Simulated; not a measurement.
# NaCrSe2, a composed functional: a self-consistent calculation at fixed positions

Program: an electronic-structure code (development build), plane waves with its own PAW datasets. The cell is strained, with displaced atoms. It was generated, and needn't be a real material.

## Input

Lengths are in Å, energies in eV and positions fractional. Keys for the starting density, mixing and convergence are left out.

```yaml
crystal:
  lattice:
    - [1.881903, 3.292441, 0.008668]
    - [-1.884915, 3.29418, -0.000996]
    - [0.018607, -2.187471, 6.937636]
  atoms:
    - { symbol: Na, position: [0.485486, 0.508688, 0.502986] }
    - { symbol: Cr, position: [0.997738, 0.002414, 0.992197], spin: 3.0 }
    - { symbol: Se, position: [0.269613, 0.265835, 0.805438] }
    - { symbol: Se, position: [0.733119, 0.734979, 0.203523] }
kpoints:
  mp_grid: { grid: [6, 6, 3], shift: [0, 0, 0] }
magnetization:
  spin_polarized: true
scf:
  occupations: { method: fermi_dirac }
hamiltonian:
  pseudopotentials: { kind: paw }
  xc:
    exchange: pbe
    correlation: pbe
    exx: { coeff: 0.406, omega: 0.176 }
basis:
  ecutwfc: 420
```

## Result

- Free energy: -15810.6582 eV per cell, -3952.6646 eV per atom (its zero depends on the PAW datasets)
- Energy extrapolated to zero smearing: -15810.6582 eV per cell
- Valence electrons: 55
- k-points at the start of the run: 56
- Spin: collinear
- Total spin moment of the cell: about 3.0 μB

Electrons near each atom are the smooth valence density's integral over a sphere (radii in Å: Na 1.40, Cr 1.40, Se 1.40). The spheres may overlap, only waves up to 11 Å⁻¹ are summed, and the values aren't ionic charges. The spin moments are the program's own, from other spheres that don't overlap.

| Atom | Electrons | Spin moment, μB |
|---|---|---|
| Na 1 | 8.24 | -0.01 |
| Cr 2 | 13.06 | 3.11 |
| Se 3 | 15.22 | -0.13 |
| Se 4 | 15.15 | -0.16 |

Long-wave Fourier components of the smooth valence density, as the integral over the cell of the density times exp(-iG·r), in electrons:

| h k l | d, Å | Re | Im |
|---|---|---|---|
| 0 0 1 | 6.940 | 13.8 | 0.49 |
| 0 0 2 | 3.470 | -2.08 | 1.80 |
| 1 1 -1 | 3.252 | 0.41 | -0.90 |
| 1 0 0 | 3.232 | 0.29 | -0.48 |
| 0 1 0 | 3.230 | 0.67 | 0.22 |
| 1 1 0 | 3.142 | -5.72 | 0.48 |
| 0 1 -1 | 3.124 | -5.64 | -1.42 |
| 1 0 -1 | 3.114 | -5.73 | -0.02 |
| 1 1 -2 | 2.780 | 34.0 | 0.45 |
| 1 0 1 | 2.775 | 33.9 | 0.34 |
| 0 1 1 | 2.765 | 34.0 | -0.75 |
| 1 1 1 | 2.586 | -7.81 | 0.67 |
| 0 1 -2 | 2.576 | -8.03 | -1.38 |
| 1 0 -2 | 2.564 | -7.64 | -1.96 |

This state isn't known to be the ground state.
